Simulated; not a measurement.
# CsTeAg5I2, HSE06: a self-consistent calculation at fixed positions

Program: an electronic-structure code (development build), plane waves with its own PAW datasets. The cell is a known structure type with other elements put in, at an estimated volume. It was generated, and needn't be a real material.

## Input

Lengths are in Å, energies in eV and positions fractional. Keys for the starting density, mixing and convergence are left out.

```yaml
crystal:
  lattice:
    - [4.625728, 0.0, 0.0]
    - [0.0, 4.625728, 0.0]
    - [0.0, 0.0, 12.12174]
  atoms:
    - { symbol: Cs, position: [0.5, 0.5, 0.5] }
    - { symbol: Te, position: [0.5, 0.5, 0.0] }
    - { symbol: Ag, position: [0.0, 0.0, 0.0] }
    - { symbol: Ag, position: [0.0, 0.5, 0.1962] }
    - { symbol: Ag, position: [0.5, 0.0, 0.1962] }
    - { symbol: Ag, position: [0.0, 0.5, 0.8038] }
    - { symbol: Ag, position: [0.5, 0.0, 0.8038] }
    - { symbol: I, position: [0.0, 0.0, 0.32073] }
    - { symbol: I, position: [0.0, 0.0, 0.67927] }
kpoints:
  mp_grid: { grid: [3, 3, 1], shift: [0, 0, 0] }
magnetization:
  spin_polarized: false
scf:
  occupations: { method: gaussian, width: 0.03 }
hamiltonian:
  pseudopotentials: { kind: paw }
  xc: hse06
basis:
  ecutwfc: 420
```

## Result

The hybrid ran on the mesh above. Its free energy and density were then corrected to a 4×4×2 mesh, by adding the change that a PBE run showed between the two meshes.

- Free energy: -65664.7427 eV per cell, -7296.0825 eV per atom (its zero depends on the PAW datasets)
- Valence electrons: 154
- k-points at the start of the run: 3
- Spin: not polarised

Electrons near each atom are the smooth valence density's integral over a sphere (radii in Å: Cs 1.40, Te 1.40, Ag 1.40, I 1.40). The spheres may overlap, only waves up to 11 Å⁻¹ are summed, and the values aren't ionic charges.

| Atom | Electrons |
|---|---|
| Cs 1 | 6.70 |
| Te 2 | 13.95 |
| Ag 3 | 17.85 |
| Ag 4 | 17.98 |
| Ag 5 | 17.98 |
| Ag 6 | 17.98 |
| Ag 7 | 17.98 |
| I 8 | 15.19 |
| I 9 | 15.19 |

Long-wave Fourier components of the smooth valence density, as its integral over the cell times exp(-iG·r), in electrons:

| h k l | d, Å | Re | Im |
|---|---|---|---|
| 0 0 1 | 12.122 | 36.1 | 0.00 |
| 0 0 2 | 6.061 | -34.2 | 0.00 |
| 0 1 0 | 4.626 | 24.6 | 0.00 |
| 1 0 0 | 4.626 | 24.6 | 0.00 |
| 0 1 1 | 4.322 | -2.77 | 0.00 |
| 0 1 -1 | 4.322 | -2.77 | 0.00 |
| 1 0 1 | 4.322 | -2.77 | 0.00 |
| 1 0 -1 | 4.322 | -2.77 | 0.00 |
| 0 0 3 | 4.041 | -4.68 | 0.00 |
| 0 1 2 | 3.677 | -15.5 | 0.00 |
| 0 1 -2 | 3.677 | -15.5 | 0.00 |
| 1 0 2 | 3.677 | -15.5 | 0.00 |
| 1 0 -2 | 3.677 | -15.5 | 0.00 |
| 1 1 0 | 3.271 | -4.94 | 0.00 |

This state isn't known to be the ground state.
